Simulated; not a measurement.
# Rb2MoKF6, r2SCAN: a self-consistent calculation at fixed positions

Program: an electronic-structure code (development build), plane waves with its own PAW datasets. The cell is a known structure type with other elements put in, then strained and with its atoms displaced. It was generated, and needn't be a real material.

## Input

Lengths are in Å, energies in eV and positions fractional. Keys for the starting density, mixing and convergence are left out.

```yaml
crystal:
  lattice:
    - [-0.055067, 4.406105, 4.391574]
    - [4.329639, 0.004614, 4.331894]
    - [4.402695, 4.419481, -0.068442]
  atoms:
    - { symbol: Rb, position: [0.26237, 0.241584, 0.243075] }
    - { symbol: Rb, position: [0.741252, 0.756677, 0.762702] }
    - { symbol: Mo, position: [0.996675, 0.993079, 0.002941] }
    - { symbol: K, position: [0.515248, 0.489602, 0.494728] }
    - { symbol: F, position: [0.778441, 0.220247, 0.219763] }
    - { symbol: F, position: [0.177616, 0.786261, 0.227217] }
    - { symbol: F, position: [0.217358, 0.798116, 0.794341] }
    - { symbol: F, position: [0.779621, 0.211577, 0.787341] }
    - { symbol: F, position: [0.217983, 0.226955, 0.780766] }
    - { symbol: F, position: [0.771709, 0.781882, 0.237862] }
kpoints:
  mp_grid: { grid: [4, 4, 4], shift: [0.0, 0.0, 0.0] }
magnetization:
  spin_polarized: false
scf:
  occupations: { method: fermi_dirac }
  lower_state_search: "off"
hamiltonian:
  pseudopotentials: { kind: paw }
  xc: r2scan
basis:
  ecutwfc: 500
```

## Result

- Free energy: -17932.2094 eV per cell, -1793.2209 eV per atom (its zero depends on the PAW datasets)
- Energy extrapolated to zero smearing: -17932.0299 eV per cell
- Valence electrons: 83
- k-points at the start of the run: 36
- Spin: not polarised

Electrons near each atom are the smooth valence density's integral over a sphere (radii in Å: Rb 1.40, Mo 1.40, K 1.40, F 0.96). The spheres may overlap, only waves up to 11 Å⁻¹ are summed, and the values aren't ionic charges.

| Atom | Electrons |
|---|---|
| Rb 1 | 7.45 |
| Rb 2 | 7.45 |
| Mo 3 | 14.28 |
| K 4 | 7.95 |
| F 5 | 6.80 |
| F 6 | 6.86 |
| F 7 | 6.87 |
| F 8 | 6.81 |
| F 9 | 6.77 |
| F 10 | 6.81 |

Long-wave Fourier components of the smooth valence density, as its integral over the cell times exp(-iG·r), in electrons:

| h k l | d, Å | Re | Im |
|---|---|---|---|
| 0 0 1 | 5.140 | 12.0 | -0.79 |
| 1 0 0 | 5.120 | 11.9 | 1.63 |
| 1 1 1 | 5.034 | 13.2 | 0.33 |
| 0 1 0 | 5.027 | 12.9 | -0.29 |
| 1 0 1 | 4.410 | 19.3 | -1.73 |
| 1 1 0 | 4.394 | 18.0 | 1.69 |
| 0 1 1 | 4.392 | 19.1 | 0.59 |
| 1 0 -1 | 3.153 | 12.1 | 0.14 |
| 1 1 2 | 3.119 | 13.3 | -0.42 |
| 0 1 -1 | 3.116 | 12.2 | -0.17 |
| 2 1 1 | 3.110 | 13.4 | -3.01 |
| 1 -1 0 | 3.106 | 13.4 | -2.41 |
| 1 2 1 | 3.062 | 12.6 | 4.29 |
| 0 1 2 | 2.675 | -3.03 | 0.24 |

This state isn't known to be the ground state.
